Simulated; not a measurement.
# Ba2Ti2O6, r2SCAN +U: a self-consistent calculation at fixed positions

Program: an electronic-structure code (development build), plane waves with its own PAW datasets. The cell matches entry 9014668 of the Crystallography Open Database, at 1.045 times its volume per atom.

## Input

Lengths are in Å, energies in eV and positions fractional. Keys for the starting density, mixing and convergence are left out.

```yaml
crystal:
  lattice:
    - [4.05811896, 0.0, 0.0]
    - [0.0, 4.05811896, 0.0]
    - [0.0, 0.0, 8.16373216]
  atoms:
    - { symbol: Ba, position: [0.0, 0.0, 0.0] }
    - { symbol: Ba, position: [0.0, 0.0, 0.5] }
    - { symbol: Ti, position: [0.5, 0.5, 0.25105] }
    - { symbol: Ti, position: [0.5, 0.5, 0.75105] }
    - { symbol: O, position: [0.5, 0.5, 0.49235] }
    - { symbol: O, position: [0.5, 0.5, 0.99235] }
    - { symbol: O, position: [0.5, 0.0, 0.2565] }
    - { symbol: O, position: [0.5, 0.0, 0.7565] }
    - { symbol: O, position: [0.0, 0.5, 0.2565] }
    - { symbol: O, position: [0.0, 0.5, 0.7565] }
kpoints:
  mp_grid: { grid: [5, 5, 3], shift: [0.0, 0.0, 0.0] }
magnetization:
  spin_polarized: true
scf:
  occupations: { method: fermi_dirac }
hamiltonian:
  pseudopotentials: { kind: paw }
  xc: r2scan
  hubbard: { projectors: atomic, sites: [{ species: Ti, l: d, u_eff: 6.28 }] }
basis:
  ecutwfc: 500
```

## Result

- Free energy: -20353.6201 eV per cell, -2035.3620 eV per atom (its zero depends on the PAW datasets)
- Energy extrapolated to zero smearing: -20353.6201 eV per cell
- Valence electrons: 80
- k-points at the start of the run: 12
- Spin: collinear, with every site's spin moment under 0.01 μB

Electrons near each atom are the smooth valence density's integral over a sphere (radii in Å: Ba 1.40, Ti 1.40, O 0.95). The spheres may overlap, only waves up to 11 Å⁻¹ are summed, and the values aren't ionic charges.

| Atom | Electrons |
|---|---|
| Ba 1 | 7.41 |
| Ba 2 | 7.41 |
| Ti 3 | 11.30 |
| Ti 4 | 11.30 |
| O 5 | 5.73 |
| O 6 | 5.73 |
| O 7 | 5.74 |
| O 8 | 5.74 |
| O 9 | 5.74 |
| O 10 | 5.74 |

Long-wave Fourier components of the smooth valence density, as its integral over the cell times exp(-iG·r), in electrons:

| h k l | d, Å | Re | Im |
|---|---|---|---|
| 0 0 2 | 4.082 | -16.9 | 3.00 |
| 0 1 0 | 4.058 | -16.9 | 0.00 |
| 1 0 0 | 4.058 | -16.9 | 0.00 |
| 0 1 2 | 2.878 | 11.1 | -1.06 |
| 0 1 -2 | 2.878 | 11.1 | 1.06 |
| 1 0 2 | 2.878 | 11.1 | -1.06 |
| 1 0 -2 | 2.878 | 11.1 | 1.06 |
| 1 1 0 | 2.869 | 11.0 | 0.00 |
| 1 -1 0 | 2.869 | 11.0 | 0.00 |
| 1 1 2 | 2.348 | 14.7 | -0.33 |
| 1 1 -2 | 2.348 | 14.7 | 0.33 |
| 1 -1 2 | 2.348 | 14.7 | -0.33 |
| 1 -1 -2 | 2.348 | 14.7 | 0.33 |
| 0 0 4 | 2.041 | 30.4 | -1.07 |

This state isn't known to be the ground state.
